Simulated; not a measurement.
# Rb2I6Pt, HSE06: a self-consistent calculation at fixed positions

Program: an electronic-structure code (development build), plane waves with its own PAW datasets. The cell is strained, with displaced atoms. It was generated, and needn't be a real material.

## Input

Lengths are in Å, energies in eV and positions fractional. Keys for the starting density, mixing and convergence are left out.

```yaml
crystal:
  lattice:
    - [-0.013692, 5.706809, 5.714021]
    - [5.667313, 0.009757, 5.690571]
    - [5.684141, 5.700188, -0.007071]
  atoms:
    - { symbol: Rb, position: [0.228724, 0.277705, 0.235741] }
    - { symbol: Rb, position: [0.748718, 0.773908, 0.730851] }
    - { symbol: I, position: [0.244546, 0.278349, 0.713316] }
    - { symbol: I, position: [0.737899, 0.763521, 0.250749] }
    - { symbol: I, position: [0.753514, 0.252695, 0.24107] }
    - { symbol: I, position: [0.23727, 0.772336, 0.758411] }
    - { symbol: I, position: [0.231942, 0.776571, 0.253218] }
    - { symbol: I, position: [0.756409, 0.238299, 0.763681] }
    - { symbol: Pt, position: [0.000271, 0.975966, 0.008479] }
kpoints:
  mp_grid: { grid: [2, 2, 2], shift: [0, 0, 0] }
magnetization:
  spin_polarized: false
scf:
  occupations: { method: fermi_dirac }
hamiltonian:
  pseudopotentials: { kind: paw }
  xc: hse06
basis:
  ecutwfc: 420
```

## Result

The hybrid ran on the mesh above. Its free energy and density were then corrected to a 3×3×3 mesh, by adding the change that a PBE run showed between the two meshes.

- Free energy: -64176.9716 eV per cell, -7130.7746 eV per atom (its zero depends on the PAW datasets)
- Valence electrons: 138
- k-points at the start of the run: 8
- Spin: not polarised

Electrons near each atom are the smooth valence density's integral over a sphere (radii in Å: Rb 1.40, I 1.40, Pt 1.40). The spheres may overlap, only waves up to 11 Å⁻¹ are summed, and the values aren't ionic charges.

| Atom | Electrons |
|---|---|
| Rb 1 | 7.43 |
| Rb 2 | 7.43 |
| I 3 | 15.02 |
| I 4 | 15.06 |
| I 5 | 15.06 |
| I 6 | 15.12 |
| I 7 | 15.08 |
| I 8 | 15.06 |
| Pt 9 | 16.76 |

Long-wave Fourier components of the smooth valence density, as the integral over the cell of the density times exp(-iG·r), in electrons:

| h k l | d, Å | Re | Im |
|---|---|---|---|
| 1 0 0 | 6.594 | 20.2 | 0.13 |
| 0 0 1 | 6.583 | 14.9 | -1.28 |
| 1 1 1 | 6.572 | 18.6 | 1.40 |
| 0 1 0 | 6.558 | 19.7 | 2.16 |
| 1 1 0 | 5.706 | 30.4 | 4.06 |
| 1 0 1 | 5.699 | 30.2 | 2.91 |
| 0 1 1 | 5.683 | 30.2 | 1.12 |
| 2 1 1 | 4.038 | -0.70 | 0.11 |
| 1 0 -1 | 4.037 | -0.52 | 3.29 |
| 0 1 -1 | 4.026 | -0.13 | 3.62 |
| 1 1 2 | 4.025 | -1.11 | 9.60 |
| 1 -1 0 | 4.023 | -0.80 | 0.43 |
| 1 2 1 | 4.016 | -1.11 | 4.45 |
| 2 1 0 | 3.447 | 14.6 | 1.71 |

This state isn't known to be the ground state.
